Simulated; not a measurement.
# Cs2ScCl6, a composed functional: a self-consistent calculation at fixed positions

Program: an electronic-structure code (development build), plane waves with its own PAW datasets. The cell is a known structure type with other elements put in, then strained and with its atoms displaced. It was generated, and needn't be a real material.

## Input

Lengths are in Å, energies in eV and positions fractional. Keys for the starting density, mixing and convergence are left out.

```yaml
crystal:
  lattice:
    - [-0.012088, 5.19093, 5.147028]
    - [5.198311, 0.029104, 5.105836]
    - [5.230117, 5.181543, -0.002702]
  atoms:
    - { symbol: Cs, position: [0.196974, 0.260504, 0.262331] }
    - { symbol: Cs, position: [0.772936, 0.772467, 0.722472] }
    - { symbol: Sc, position: [0.971481, 0.997994, 0.059555] }
    - { symbol: Cl, position: [0.225274, 0.771431, 0.267716] }
    - { symbol: Cl, position: [0.243005, 0.800381, 0.801653] }
    - { symbol: Cl, position: [0.757837, 0.207148, 0.770114] }
    - { symbol: Cl, position: [0.802458, 0.236764, 0.226857] }
    - { symbol: Cl, position: [0.246213, 0.182287, 0.771243] }
    - { symbol: Cl, position: [0.786605, 0.740143, 0.236227] }
kpoints:
  mp_grid: { grid: [3, 3, 3], shift: [0.0, 0.5, 0.0] }
magnetization:
  spin_polarized: false
scf:
  occupations: { method: cold, width: 0.1861 }
  lower_state_search: "off"
hamiltonian:
  pseudopotentials: { kind: paw }
  xc:
    exchange: { pbe: { weight: 1.0, kappa: 0.71, mu: 0.1861 } }
    correlation: pbe
basis:
  ecutwfc: 420
```

## Result

- Free energy: -19843.0712 eV per cell, -2204.7857 eV per atom (its zero depends on the PAW datasets)
- Energy extrapolated to zero smearing: -19843.0865 eV per cell
- Valence electrons: 71
- k-points at the start of the run: 14
- Spin: not polarised

Electrons near each atom are the smooth valence density's integral over a sphere (radii in Å: Cs 1.40, Sc 1.40, Cl 1.28). The spheres may overlap, only waves up to 11 Å⁻¹ are summed, and the values aren't ionic charges.

| Atom | Electrons |
|---|---|
| Cs 1 | 6.70 |
| Cs 2 | 6.69 |
| Sc 3 | 10.11 |
| Cl 4 | 6.24 |
| Cl 5 | 6.15 |
| Cl 6 | 6.17 |
| Cl 7 | 6.35 |
| Cl 8 | 6.15 |
| Cl 9 | 6.25 |

Long-wave Fourier components of the smooth valence density, as its integral over the cell times exp(-iG·r), in electrons:

| h k l | d, Å | Re | Im |
|---|---|---|---|
| 1 0 0 | 5.997 | 17.0 | 1.61 |
| 0 0 1 | 5.982 | 11.0 | -3.82 |
| 1 1 1 | 5.979 | 11.0 | -2.43 |
| 0 1 0 | 5.934 | 16.4 | 0.49 |
| 0 1 1 | 5.220 | 8.43 | 1.52 |
| 1 0 1 | 5.171 | 7.50 | -6.63 |
| 1 1 0 | 5.128 | 8.58 | -1.24 |
| 1 1 2 | 3.681 | 7.37 | 2.03 |
| 1 0 -1 | 3.674 | 6.22 | 6.95 |
| 1 -1 0 | 3.667 | 6.89 | 0.16 |
| 2 1 1 | 3.655 | 5.45 | -3.77 |
| 1 2 1 | 3.643 | 8.93 | -0.50 |
| 0 1 -1 | 3.628 | 6.93 | -2.53 |
| 0 1 2 | 3.148 | 0.67 | -2.72 |

This state isn't known to be the ground state.
